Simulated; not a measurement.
# Sr2H2Br2, PBE: a self-consistent calculation at fixed positions

Program: an electronic-structure code (development build), plane waves with its own PAW datasets. The cell is strained, with displaced atoms. It was generated, and needn't be a real material.

## Input

Lengths are in Å, energies in eV and positions fractional. Keys for the starting density, mixing and convergence are left out.

```yaml
crystal:
  lattice:
    - [4.264322, -0.001794, -0.000785]
    - [-0.001794, 4.267708, -0.000669]
    - [-0.001345, -0.001147, 7.299444]
  atoms:
    - { symbol: Sr, position: [0.990549, 0.457059, 0.139717] }
    - { symbol: Sr, position: [0.49603, 0.996329, 0.836828] }
    - { symbol: H, position: [0.99244, 0.999233, 0.006331] }
    - { symbol: H, position: [0.468968, 0.510402, 0.977232] }
    - { symbol: Br, position: [0.024072, 0.533113, 0.681217] }
    - { symbol: Br, position: [0.417785, 0.97573, 0.357311] }
kpoints:
  mp_grid: { grid: [4, 4, 3], shift: [0.0, 0.0, 0.5] }
magnetization:
  spin_polarized: false
scf:
  occupations: { method: fermi_dirac }
  lower_state_search: "off"
hamiltonian:
  pseudopotentials: { kind: paw }
  xc: pbe
basis:
  ecutwfc: 420
```

## Result

- Free energy: -12694.3321 eV per cell, -2115.7220 eV per atom (its zero depends on the PAW datasets)
- Energy extrapolated to zero smearing: -12694.3321 eV per cell
- Valence electrons: 36
- k-points at the start of the run: 26
- Spin: not polarised

Electrons near each atom are the smooth valence density's integral over a sphere (radii in Å: Sr 1.40, H 0.66, Br 1.40). The spheres may overlap, only waves up to 11 Å⁻¹ are summed, and the values aren't ionic charges.

| Atom | Electrons |
|---|---|
| Sr 1 | 8.04 |
| Sr 2 | 8.04 |
| H 3 | 0.69 |
| H 4 | 0.68 |
| Br 5 | 6.12 |
| Br 6 | 6.08 |

Long-wave Fourier components of the smooth valence density, as the integral over the cell of the density times exp(-iG·r), in electrons:

| h k l | d, Å | Re | Im |
|---|---|---|---|
| 0 0 1 | 7.299 | 5.39 | 1.59 |
| 0 1 0 | 4.268 | 0.29 | 0.17 |
| 1 0 0 | 4.264 | 0.56 | -2.91 |
| 0 1 -1 | 3.685 | 0.19 | -3.87 |
| 0 1 1 | 3.684 | -2.95 | 0.77 |
| 1 0 -1 | 3.683 | 1.83 | 4.62 |
| 1 0 1 | 3.682 | 0.64 | -1.66 |
| 0 0 2 | 3.650 | -5.22 | 0.52 |
| 1 -1 0 | 3.018 | -13.2 | 0.00 |
| 1 1 0 | 3.015 | -12.4 | -2.35 |
| 1 -1 -1 | 2.789 | -0.97 | 2.21 |
| 1 -1 1 | 2.789 | -0.77 | 0.57 |
| 1 1 -1 | 2.787 | 1.83 | 0.81 |
| 1 1 1 | 2.786 | -3.91 | -1.31 |

This state isn't known to be the ground state.
